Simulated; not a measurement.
# Cl2F2Mn2, PBE: a self-consistent calculation at fixed positions

Program: an electronic-structure code (development build), plane waves with its own PAW datasets. The cell is a known structure type with other elements put in, at an estimated volume. It was generated, and needn't be a real material.

## Input

Lengths are in Å, energies in eV and positions fractional. Keys for the starting density, mixing and convergence are left out.

```yaml
crystal:
  lattice:
    - [3.91323095, 0.0, 0.0]
    - [0.0, 3.91323095, 0.0]
    - [0.0, 0.0, 6.42309412]
  atoms:
    - { symbol: Cl, position: [0.25, 0.25, 0.6491] }
    - { symbol: Cl, position: [0.75, 0.75, 0.3509] }
    - { symbol: F, position: [0.75, 0.25, 0.0] }
    - { symbol: F, position: [0.25, 0.75, 0.0] }
    - { symbol: Mn, position: [0.25, 0.25, 0.20445] }
    - { symbol: Mn, position: [0.75, 0.75, 0.79555] }
kpoints:
  mp_grid: { grid: [5, 5, 3], shift: [0.5, 0.5, 0.5] }
magnetization:
  spin_polarized: false
scf:
  occupations: { method: fermi_dirac }
  lower_state_search: "off"
hamiltonian:
  pseudopotentials: { kind: paw }
  xc: pbe
basis:
  ecutwfc: 420
```

## Result

- Free energy: -11568.6744 eV per cell, -1928.1124 eV per atom (its zero depends on the PAW datasets)
- Energy extrapolated to zero smearing: -11568.2935 eV per cell
- Valence electrons: 58
- k-points at the start of the run: 12
- Spin: not polarised

Electrons near each atom are the smooth valence density's integral over a sphere (radii in Å: Cl 1.28, F 0.96, Mn 1.40). The spheres may overlap, only waves up to 11 Å⁻¹ are summed, and the values aren't ionic charges.

| Atom | Electrons |
|---|---|
| Cl 1 | 6.12 |
| Cl 2 | 6.12 |
| F 3 | 6.63 |
| F 4 | 6.63 |
| Mn 5 | 13.65 |
| Mn 6 | 13.65 |

Long-wave Fourier components of the smooth valence density, as its integral over the cell times exp(-iG·r), in electrons:

| h k l | d, Å | Re | Im |
|---|---|---|---|
| 0 0 1 | 6.423 | 13.8 | 0.00 |
| 0 1 1 | 3.342 | -14.5 | 0.00 |
| 0 1 -1 | 3.342 | 14.5 | 0.00 |
| 1 0 1 | 3.342 | -14.5 | 0.00 |
| 1 0 -1 | 3.342 | 14.5 | 0.00 |
| 0 0 2 | 3.212 | -8.96 | 0.00 |
| 1 1 0 | 2.767 | -15.4 | 0.00 |
| 1 -1 0 | 2.767 | 15.4 | 0.00 |
| 1 1 1 | 2.541 | 7.71 | 0.00 |
| 1 1 -1 | 2.541 | 7.71 | 0.00 |
| 1 -1 1 | 2.541 | -7.71 | 0.00 |
| 1 -1 -1 | 2.541 | -7.71 | 0.00 |
| 0 1 2 | 2.482 | -14.6 | 0.00 |
| 0 1 -2 | 2.482 | 14.6 | 0.00 |

This state isn't known to be the ground state.
